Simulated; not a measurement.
# Dy2Sb4Ag2, PBE: a self-consistent calculation at fixed positions

Program: an electronic-structure code (development build), plane waves with its own PAW datasets. The cell is strained, with displaced atoms. It was generated, and needn't be a real material.

## Input

Lengths are in Å, energies in eV and positions fractional. Keys for the starting density, mixing and convergence are left out.

```yaml
crystal:
  lattice:
    - [4.174254, -0.049247, -0.016627]
    - [-0.049247, 4.102809, -0.044565]
    - [-0.040751, -0.109223, 10.465511]
  atoms:
    - { symbol: Dy, position: [0.257447, 0.243933, 0.271582], spin: 5.0 }
    - { symbol: Dy, position: [0.733421, 0.741122, 0.728762], spin: -5.0 }
    - { symbol: Sb, position: [0.247087, 0.254818, 0.807112], spin: 0.0 }
    - { symbol: Sb, position: [0.731262, 0.738741, 0.186031], spin: 0.0 }
    - { symbol: Ag, position: [0.728148, 0.286288, 0.995942], spin: 0.0 }
    - { symbol: Ag, position: [0.266457, 0.766791, 0.010044], spin: 0.0 }
    - { symbol: Sb, position: [0.72531, 0.275028, 0.491655], spin: 0.0 }
    - { symbol: Sb, position: [0.260797, 0.7306, 0.501936], spin: 0.0 }
kpoints:
  mp_grid: { grid: [4, 5, 2], shift: [0.0, 0.0, 0.5] }
magnetization:
  spin_polarized: true
scf:
  occupations: { method: fermi_dirac }
hamiltonian:
  pseudopotentials: { kind: paw }
  xc: pbe
basis:
  ecutwfc: 420
```

## Result

- Free energy: -62333.6681 eV per cell, -7791.7085 eV per atom (its zero depends on the PAW datasets)
- Energy extrapolated to zero smearing: -62333.5029 eV per cell
- Valence electrons: 138
- k-points at the start of the run: 20
- Spin: collinear
- Total spin moment of the cell: about 0.0 μB

Electrons near each atom are the smooth valence density's integral over a sphere (radii in Å: Dy 1.40, Sb 1.40, Ag 1.40). The spheres may overlap, only waves up to 11 Å⁻¹ are summed, and the values aren't ionic charges. The spin moments are the program's own, from other spheres that don't overlap.

| Atom | Electrons | Spin moment, μB |
|---|---|---|
| Dy 1 | 17.92 | 4.69 |
| Dy 2 | 17.91 | -4.69 |
| Sb 3 | 13.28 | 0.00 |
| Sb 4 | 13.33 | 0.00 |
| Ag 5 | 18.16 | 0.00 |
| Ag 6 | 18.16 | 0.00 |
| Sb 7 | 13.29 | 0.00 |
| Sb 8 | 13.29 | 0.00 |

Long-wave Fourier components of the smooth valence density, as its integral over the cell times exp(-iG·r), in electrons:

| h k l | d, Å | Re | Im |
|---|---|---|---|
| 0 0 1 | 10.463 | 13.6 | -1.03 |
| 0 0 2 | 5.232 | 7.08 | -0.94 |
| 1 0 0 | 4.173 | -9.56 | -0.32 |
| 0 1 0 | 4.101 | -6.28 | 0.32 |
| 1 0 -1 | 3.887 | 8.60 | -0.11 |
| 1 0 1 | 3.865 | -11.1 | 1.16 |
| 0 1 -1 | 3.846 | 9.47 | 1.76 |
| 0 1 1 | 3.791 | -7.82 | -0.43 |
| 0 0 3 | 3.488 | 0.70 | -3.97 |
| 1 0 -2 | 3.276 | -19.3 | -0.52 |
| 0 1 -2 | 3.262 | -27.1 | 0.68 |
| 1 0 2 | 3.249 | 13.8 | 1.60 |
| 0 1 2 | 3.195 | 20.1 | 1.00 |
| 1 -1 0 | 2.961 | 1.12 | -5.17 |

This state isn't known to be the ground state. An open f shell has many self-consistent states, and a run often ends in a higher one.
